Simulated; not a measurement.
# F6K2Pd, PBE: a self-consistent calculation at fixed positions

Program: an electronic-structure code (development build), plane waves with its own PAW datasets. The cell is a known structure type with other elements put in, then strained and with its atoms displaced. It was generated, and needn't be a real material.

## Input

Lengths are in Å, energies in eV and positions fractional. Keys for the starting density, mixing and convergence are left out.

```yaml
crystal:
  lattice:
    - [5.994966, -0.000281, 0.003643]
    - [-2.997727, 5.191042, -0.002411]
    - [0.002927, -0.000547, 4.817281]
  atoms:
    - { symbol: F, position: [0.160125, 0.834079, 0.244158] }
    - { symbol: F, position: [0.179282, 0.340243, 0.246598] }
    - { symbol: F, position: [0.658031, 0.851817, 0.240072] }
    - { symbol: F, position: [0.873826, 0.149122, 0.755474] }
    - { symbol: F, position: [0.312168, 0.130447, 0.816634] }
    - { symbol: F, position: [0.832579, 0.675974, 0.763931] }
    - { symbol: K, position: [0.316029, 0.668938, 0.703617] }
    - { symbol: K, position: [0.647661, 0.313272, 0.269726] }
    - { symbol: Pd, position: [0.990807, 0.979118, 0.029473] }
kpoints:
  mp_grid: { grid: [4, 4, 4], shift: [0.0, 0.0, 0.5] }
magnetization:
  spin_polarized: false
scf:
  occupations: { method: fermi_dirac }
  lower_state_search: "off"
hamiltonian:
  pseudopotentials: { kind: paw }
  xc: pbe
basis:
  ecutwfc: 420
```

## Result

- Free energy: -14900.3474 eV per cell, -1655.5942 eV per atom (its zero depends on the PAW datasets)
- Energy extrapolated to zero smearing: -14900.3464 eV per cell
- Valence electrons: 78
- k-points at the start of the run: 32
- Spin: not polarised

Electrons near each atom are the smooth valence density's integral over a sphere (radii in Å: F 0.96, K 1.40, Pd 1.40). The spheres may overlap, only waves up to 11 Å⁻¹ are summed, and the values aren't ionic charges.

| Atom | Electrons |
|---|---|
| F 1 | 6.67 |
| F 2 | 6.59 |
| F 3 | 6.63 |
| F 4 | 6.63 |
| F 5 | 6.65 |
| F 6 | 6.61 |
| K 7 | 7.80 |
| K 8 | 7.80 |
| Pd 9 | 17.48 |

Long-wave Fourier components of the smooth valence density, as its integral over the cell times exp(-iG·r), in electrons:

| h k l | d, Å | Re | Im |
|---|---|---|---|
| 1 -1 0 | 5.192 | 15.1 | -0.55 |
| 1 0 0 | 5.191 | 16.0 | -1.63 |
| 0 1 0 | 5.191 | 17.8 | 2.78 |
| 0 0 1 | 4.817 | 15.7 | -3.49 |
| 1 -1 1 | 3.533 | 14.7 | -4.43 |
| 1 0 1 | 3.533 | 12.9 | 1.47 |
| 0 1 -1 | 3.531 | 16.6 | 1.30 |
| 0 1 1 | 3.531 | 13.6 | -1.81 |
| 1 0 -1 | 3.530 | 12.8 | -1.37 |
| 1 -1 -1 | 3.529 | 15.2 | -3.11 |
| 2 -1 0 | 2.998 | 11.4 | 2.56 |
| 1 -2 0 | 2.997 | 10.3 | -0.94 |
| 1 1 0 | 2.997 | 10.4 | 2.64 |
| 2 -2 0 | 2.596 | -12.2 | 0.05 |

This state isn't known to be the ground state.
